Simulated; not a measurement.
# N6Mg6B2, a composed functional: a self-consistent calculation at fixed positions

Program: an electronic-structure code (development build), plane waves with its own PAW datasets. The cell is a known structure type with other elements put in, at an estimated volume, with no exact symmetry. It was generated, and needn't be a real material.

## Input

Lengths are in Å, energies in eV and positions fractional. Keys for the starting density, mixing and convergence are left out.

```yaml
crystal:
  lattice:
    - [1.77631955, 2.99780603, 0.02929142]
    - [-1.73988665, 2.97677694, 0.02859403]
    - [0.00315381, 0.15119332, 15.25101729]
  atoms:
    - { symbol: "N", position: [0.354209, 0.334415, 0.245814] }
    - { symbol: "N", position: [0.656507, 0.655994, 0.748303] }
    - { symbol: "N", position: [0.993306, 0.002378, 0.081221] }
    - { symbol: "N", position: [0.010376, 0.010083, 0.58109] }
    - { symbol: "N", position: [0.018717, 0.980425, 0.413424] }
    - { symbol: "N", position: [0.008, 0.006511, 0.915587] }
    - { symbol: Mg, position: [0.341513, 0.317076, 0.119102] }
    - { symbol: Mg, position: [0.656648, 0.673379, 0.619003] }
    - { symbol: Mg, position: [0.342125, 0.32015, 0.374595] }
    - { symbol: Mg, position: [0.669455, 0.653076, 0.87655] }
    - { symbol: Mg, position: [0.971861, 0.991939, 0.254307] }
    - { symbol: Mg, position: [0.99927, 0.997833, 0.74875] }
    - { symbol: B, position: [0.996636, 0.013064, 0.998654] }
    - { symbol: B, position: [0.973127, 0.029464, 0.50219] }
kpoints:
  mp_grid: { grid: [6, 6, 2], shift: [0.0, 0.5, 0.0] }
magnetization:
  spin_polarized: false
scf:
  occupations: { method: fermi_dirac }
  lower_state_search: "off"
hamiltonian:
  pseudopotentials: { kind: paw }
  xc: { exchange: slater, correlation: pbe }
basis:
  ecutwfc: 420
```

## Result

- Free energy: -13841.5327 eV per cell, -988.6809 eV per atom (its zero depends on the PAW datasets)
- Energy extrapolated to zero smearing: -13841.5320 eV per cell
- Valence electrons: 96
- k-points at the start of the run: 36
- Spin: not polarised

Electrons near each atom are the smooth valence density's integral over a sphere (radii in Å: N 1.02, Mg 1.40, B 1.15). The spheres may overlap, only waves up to 11 Å⁻¹ are summed, and the values aren't ionic charges.

| Atom | Electrons |
|---|---|
| N 1 | 4.96 |
| N 2 | 4.95 |
| N 3 | 5.24 |
| N 4 | 5.32 |
| N 5 | 5.11 |
| N 6 | 5.24 |
| Mg 7 | 9.76 |
| Mg 8 | 9.72 |
| Mg 9 | 9.79 |
| Mg 10 | 9.75 |
| Mg 11 | 9.84 |
| Mg 12 | 9.78 |
| B 13 | 5.02 |
| B 14 | 4.85 |

Long-wave Fourier components of the smooth valence density, as its integral over the cell times exp(-iG·r), in electrons:

| h k l | d, Å | Re | Im |
|---|---|---|---|
| 0 0 1 | 15.249 | -0.13 | -0.10 |
| 0 0 2 | 7.624 | -12.2 | 0.30 |
| 0 0 3 | 5.083 | 1.07 | 0.30 |
| 0 0 4 | 3.812 | -11.8 | -2.53 |
| 0 0 5 | 3.050 | -1.20 | 0.79 |
| 1 0 0 | 3.046 | 11.5 | 1.21 |
| 0 1 0 | 3.014 | 13.7 | -0.79 |
| 1 0 1 | 2.993 | -21.0 | 0.79 |
| 1 1 0 | 2.987 | 13.7 | 0.38 |
| 1 0 -1 | 2.981 | 21.2 | -0.49 |
| 0 1 1 | 2.962 | -23.3 | -2.13 |
| 0 1 -1 | 2.952 | 21.9 | 0.07 |
| 1 1 1 | 2.942 | 25.2 | 1.19 |
| 1 1 -1 | 2.920 | -25.3 | -0.56 |

This state isn't known to be the ground state.
